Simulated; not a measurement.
# Ba2Ti2O6, PBE +U: a self-consistent calculation at fixed positions

Program: an electronic-structure code (development build), plane waves with its own PAW datasets. The cell matches entry 9014179 of the Crystallography Open Database, at 0.976 times its volume per atom.

## Input

Lengths are in Å, energies in eV and positions fractional. Keys for the starting density, mixing and convergence are left out.

```yaml
crystal:
  lattice:
    - [3.97307795, 0.0, 0.0]
    - [0.01068229, 3.97306803, 0.0]
    - [0.02136458, 0.02130507, 7.9460964]
  atoms:
    - { symbol: Ba, position: [0.0, 0.0, 0.0] }
    - { symbol: Ba, position: [0.0, 0.0, 0.5] }
    - { symbol: Ti, position: [0.4864, 0.4864, 0.2432] }
    - { symbol: Ti, position: [0.4864, 0.4864, 0.7432] }
    - { symbol: O, position: [0.5093, 0.5093, 0.00905] }
    - { symbol: O, position: [0.5093, 0.5093, 0.50905] }
    - { symbol: O, position: [0.0181, 0.5093, 0.25465] }
    - { symbol: O, position: [0.0181, 0.5093, 0.75465] }
    - { symbol: O, position: [0.5093, 0.0181, 0.25465] }
    - { symbol: O, position: [0.5093, 0.0181, 0.75465] }
kpoints:
  mp_grid: { grid: [5, 5, 3], shift: [0.5, 0.5, 0.0] }
magnetization:
  spin_polarized: true
scf:
  occupations: { method: fermi_dirac }
hamiltonian:
  pseudopotentials: { kind: paw }
  xc: pbe
  hubbard:
    projectors: all-electron-ortho-atomic
    sites: [{ species: Ti, l: d, u_eff: 2.07 }]
basis:
  ecutwfc: 420
```

## Result

- Free energy: -20315.3535 eV per cell, -2031.5354 eV per atom (its zero depends on the PAW datasets)
- Energy extrapolated to zero smearing: -20315.3535 eV per cell
- Valence electrons: 80
- k-points at the start of the run: 24
- Spin: collinear, with every site's spin moment under 0.01 μB

Electrons near each atom are the smooth valence density's integral over a sphere (radii in Å: Ba 1.40, Ti 1.40, O 0.95). The spheres may overlap, only waves up to 11 Å⁻¹ are summed, and the values aren't ionic charges.

| Atom | Electrons |
|---|---|
| Ba 1 | 7.47 |
| Ba 2 | 7.47 |
| Ti 3 | 12.01 |
| Ti 4 | 12.01 |
| O 5 | 5.74 |
| O 6 | 5.74 |
| O 7 | 5.74 |
| O 8 | 5.74 |
| O 9 | 5.74 |
| O 10 | 5.74 |

Long-wave Fourier components of the smooth valence density, as its integral over the cell times exp(-iG·r), in electrons:

| h k l | d, Å | Re | Im |
|---|---|---|---|
| 0 1 0 | 3.973 | -17.0 | -1.47 |
| 1 0 0 | 3.973 | -17.0 | -1.47 |
| 0 0 2 | 3.973 | -17.0 | -1.47 |
| 1 1 0 | 2.813 | 11.0 | 4.37 |
| 0 1 2 | 2.813 | 11.0 | 4.37 |
| 1 0 2 | 2.813 | 11.0 | 4.37 |
| 1 -1 0 | 2.806 | 10.9 | 0.00 |
| 0 1 -2 | 2.806 | 10.9 | 0.00 |
| 1 0 -2 | 2.806 | 10.9 | 0.00 |
| 1 1 2 | 2.300 | 13.8 | -7.96 |
| 1 1 -2 | 2.292 | 13.9 | -2.66 |
| 1 -1 -2 | 2.292 | 13.9 | 2.66 |
| 1 -1 2 | 2.292 | 13.9 | -2.66 |
| 0 2 0 | 1.986 | 29.0 | -1.22 |

This state isn't known to be the ground state.
